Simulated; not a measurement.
# Ga2Na6, r2SCAN: a self-consistent calculation at fixed positions

Program: an electronic-structure code (development build), plane waves with its own PAW datasets. The cell is a known structure type with other elements put in, at an estimated volume. It was generated, and needn't be a real material.

## Input

Lengths are in Å, energies in eV and positions fractional. Keys for the starting density, mixing and convergence are left out.

```yaml
crystal:
  lattice:
    - [5.293322, 0.0, 0.0]
    - [0.0, 5.293322, 0.0]
    - [0.0, 0.0, 5.293322]
  atoms:
    - { symbol: Ga, position: [0.0, 0.0, 0.0] }
    - { symbol: Ga, position: [0.5, 0.5, 0.5] }
    - { symbol: Na, position: [0.25, 0.0, 0.5] }
    - { symbol: Na, position: [0.5, 0.75, 0.0] }
    - { symbol: Na, position: [0.75, 0.0, 0.5] }
    - { symbol: Na, position: [0.5, 0.25, 0.0] }
    - { symbol: Na, position: [0.0, 0.5, 0.75] }
    - { symbol: Na, position: [0.0, 0.5, 0.25] }
kpoints:
  mp_grid: { grid: [4, 4, 4], shift: [0.0, 0.0, 0.0] }
magnetization:
  spin_polarized: false
scf:
  occupations: { method: fermi_dirac }
  lower_state_search: "off"
hamiltonian:
  pseudopotentials: { kind: paw }
  xc: r2scan
basis:
  ecutwfc: 500
```

## Result

- Free energy: -16509.9922 eV per cell, -2063.7490 eV per atom (its zero depends on the PAW datasets)
- Energy extrapolated to zero smearing: -16509.9346 eV per cell
- Valence electrons: 80
- k-points at the start of the run: 10
- Spin: not polarised

Electrons near each atom are the smooth valence density's integral over a sphere (radii in Å: Ga 1.40, Na 1.40). The spheres may overlap, only waves up to 11 Å⁻¹ are summed, and the values aren't ionic charges.

| Atom | Electrons |
|---|---|
| Ga 1 | 11.93 |
| Ga 2 | 11.93 |
| Na 3 | 8.45 |
| Na 4 | 8.45 |
| Na 5 | 8.45 |
| Na 6 | 8.45 |
| Na 7 | 8.45 |
| Na 8 | 8.45 |

Long-wave Fourier components of the smooth valence density, as its integral over the cell times exp(-iG·r), in electrons:

| h k l | d, Å | Re | Im |
|---|---|---|---|
| 0 1 1 | 3.743 | 6.01 | 0.00 |
| 0 1 -1 | 3.743 | 6.01 | 0.00 |
| 1 0 1 | 3.743 | 6.01 | 0.00 |
| 1 0 -1 | 3.743 | 6.01 | 0.00 |
| 1 1 0 | 3.743 | 6.01 | 0.00 |
| 1 -1 0 | 3.743 | 6.01 | 0.00 |
| 0 0 2 | 2.647 | 29.1 | 0.00 |
| 0 2 0 | 2.647 | 29.1 | 0.00 |
| 2 0 0 | 2.647 | 29.1 | 0.00 |
| 0 1 2 | 2.367 | 23.8 | 0.00 |
| 0 1 -2 | 2.367 | 23.8 | 0.00 |
| 0 2 1 | 2.367 | -23.8 | 0.00 |
| 0 2 -1 | 2.367 | -23.8 | 0.00 |
| 1 0 2 | 2.367 | -23.8 | 0.00 |

This state isn't known to be the ground state.
